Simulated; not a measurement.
# Sc2Si4, PBEsol: a self-consistent calculation at fixed positions

Program: an electronic-structure code (development build), plane waves with its own PAW datasets. The cell is a known structure type with other elements put in, at an estimated volume. It was generated, and needn't be a real material.

## Input

Lengths are in Å, energies in eV and positions fractional. Keys for the starting density, mixing and convergence are left out.

```yaml
crystal:
  lattice:
    - [0.0, 3.624635, 3.624635]
    - [3.624635, 0.0, 3.624635]
    - [3.624635, 3.624635, 0.0]
  atoms:
    - { symbol: Sc, position: [0.0, 0.0, 0.0] }
    - { symbol: Sc, position: [0.25, 0.25, 0.25] }
    - { symbol: Si, position: [0.625, 0.625, 0.625] }
    - { symbol: Si, position: [0.125, 0.625, 0.625] }
    - { symbol: Si, position: [0.625, 0.625, 0.125] }
    - { symbol: Si, position: [0.625, 0.125, 0.625] }
kpoints:
  mp_grid: { grid: [4, 4, 4], shift: [0.0, 0.0, 0.0] }
magnetization:
  spin_polarized: false
scf:
  occupations: { method: cold, width: 0.2207 }
  lower_state_search: "off"
hamiltonian:
  pseudopotentials: { kind: paw }
  xc: pbesol
basis:
  ecutwfc: 420
```

## Result

- Free energy: -6710.9861 eV per cell, -1118.4977 eV per atom (its zero depends on the PAW datasets)
- Energy extrapolated to zero smearing: -6710.9673 eV per cell
- Valence electrons: 38
- k-points at the start of the run: 8
- Spin: not polarised

Electrons near each atom are the smooth valence density's integral over a sphere (radii in Å: Sc 1.40, Si 1.40). The spheres may overlap, only waves up to 11 Å⁻¹ are summed, and the values aren't ionic charges.

| Atom | Electrons |
|---|---|
| Sc 1 | 9.66 |
| Sc 2 | 9.66 |
| Si 3 | 3.57 |
| Si 4 | 3.57 |
| Si 5 | 3.57 |
| Si 6 | 3.57 |

Long-wave Fourier components of the smooth valence density, as its integral over the cell times exp(-iG·r), in electrons:

| h k l | d, Å | Re | Im |
|---|---|---|---|
| 0 0 1 | 4.185 | 5.06 | -5.06 |
| 0 1 0 | 4.185 | 5.06 | -5.06 |
| 1 0 0 | 4.185 | 5.06 | -5.06 |
| 1 1 1 | 4.185 | 5.06 | 5.06 |
| 0 1 -1 | 2.563 | 10.9 | 0.00 |
| 1 0 -1 | 2.563 | 10.9 | 0.00 |
| 1 1 2 | 2.563 | 10.9 | 0.00 |
| 1 2 1 | 2.563 | 10.9 | 0.00 |
| 1 -1 0 | 2.563 | 10.9 | 0.00 |
| 2 1 1 | 2.563 | 10.9 | 0.00 |
| 0 1 2 | 2.186 | 4.82 | 4.82 |
| 0 2 1 | 2.186 | 4.82 | 4.82 |
| 1 0 2 | 2.186 | 4.82 | 4.82 |
| 1 1 -1 | 2.186 | 4.82 | -4.82 |

This state isn't known to be the ground state.
